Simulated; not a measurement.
# V2Cl2O2, r2SCAN +U: a self-consistent calculation at fixed positions

Program: an electronic-structure code (development build), plane waves with its own PAW datasets. The cell matches entry 2106692 of the Crystallography Open Database, at 1.047 times its volume per atom.

## Input

Lengths are in Å, energies in eV and positions fractional. Keys for the starting density, mixing and convergence are left out.

```yaml
crystal:
  lattice:
    - [3.838447, 0.0, 0.0]
    - [0.0, 3.35102516, 0.0]
    - [0.0, 0.0, 8.03230577]
  atoms:
    - { symbol: V, position: [0.0, 0.5, 0.1148] }
    - { symbol: V, position: [0.5, 0.0, 0.8852] }
    - { symbol: Cl, position: [0.0, 0.0, 0.3279] }
    - { symbol: Cl, position: [0.5, 0.5, 0.6721] }
    - { symbol: O, position: [0.0, 0.0, 0.9542] }
    - { symbol: O, position: [0.5, 0.5, 0.0458] }
kpoints:
  mp_grid: { grid: [5, 5, 3], shift: [0.0, 0.5, 0.5] }
magnetization:
  spin_polarized: true
scf:
  occupations: { method: fermi_dirac }
hamiltonian:
  pseudopotentials: { kind: paw }
  xc: r2scan
  hubbard:
    projectors: all-electron-ortho-atomic
    sites: [{ species: V, l: d, u_eff: 4.33 }]
basis:
  ecutwfc: 500
```

## Result

- Free energy: -9141.9120 eV per cell, -1523.6520 eV per atom (its zero depends on the PAW datasets)
- Energy extrapolated to zero smearing: -9141.9120 eV per cell
- Valence electrons: 52
- k-points at the start of the run: 18
- Spin: collinear
- Total spin moment of the cell: about 4.0 μB

Electrons near each atom are the smooth valence density's integral over a sphere (radii in Å: V 1.40, Cl 1.28, O 0.95). The spheres may overlap, only waves up to 11 Å⁻¹ are summed, and the values aren't ionic charges. The spin moments are the program's own, from other spheres that don't overlap.

| Atom | Electrons | Spin moment, μB |
|---|---|---|
| V 1 | 12.28 | 1.59 |
| V 2 | 12.28 | 1.59 |
| Cl 3 | 6.30 | -0.01 |
| Cl 4 | 6.30 | -0.01 |
| O 5 | 5.82 | -0.02 |
| O 6 | 5.82 | -0.02 |

Long-wave Fourier components of the smooth valence density, as its integral over the cell times exp(-iG·r), in electrons:

| h k l | d, Å | Re | Im |
|---|---|---|---|
| 0 0 1 | 8.032 | 23.0 | 0.00 |
| 0 0 2 | 4.016 | 5.83 | 0.00 |
| 1 0 1 | 3.463 | 0.00 | -16.4 |
| 1 0 -1 | 3.463 | 0.00 | 16.4 |
| 0 1 1 | 3.093 | 0.00 | 6.99 |
| 0 1 -1 | 3.093 | 0.00 | -6.99 |
| 1 0 2 | 2.775 | 0.00 | -5.66 |
| 1 0 -2 | 2.775 | 0.00 | 5.66 |
| 0 0 3 | 2.677 | 2.85 | 0.00 |
| 0 1 2 | 2.573 | 0.00 | 23.3 |
| 0 1 -2 | 2.573 | 0.00 | -23.3 |
| 1 1 0 | 2.524 | -1.14 | 0.00 |
| 1 -1 0 | 2.524 | -1.14 | 0.00 |
| 1 1 1 | 2.408 | -5.18 | 0.00 |

This state isn't known to be the ground state.
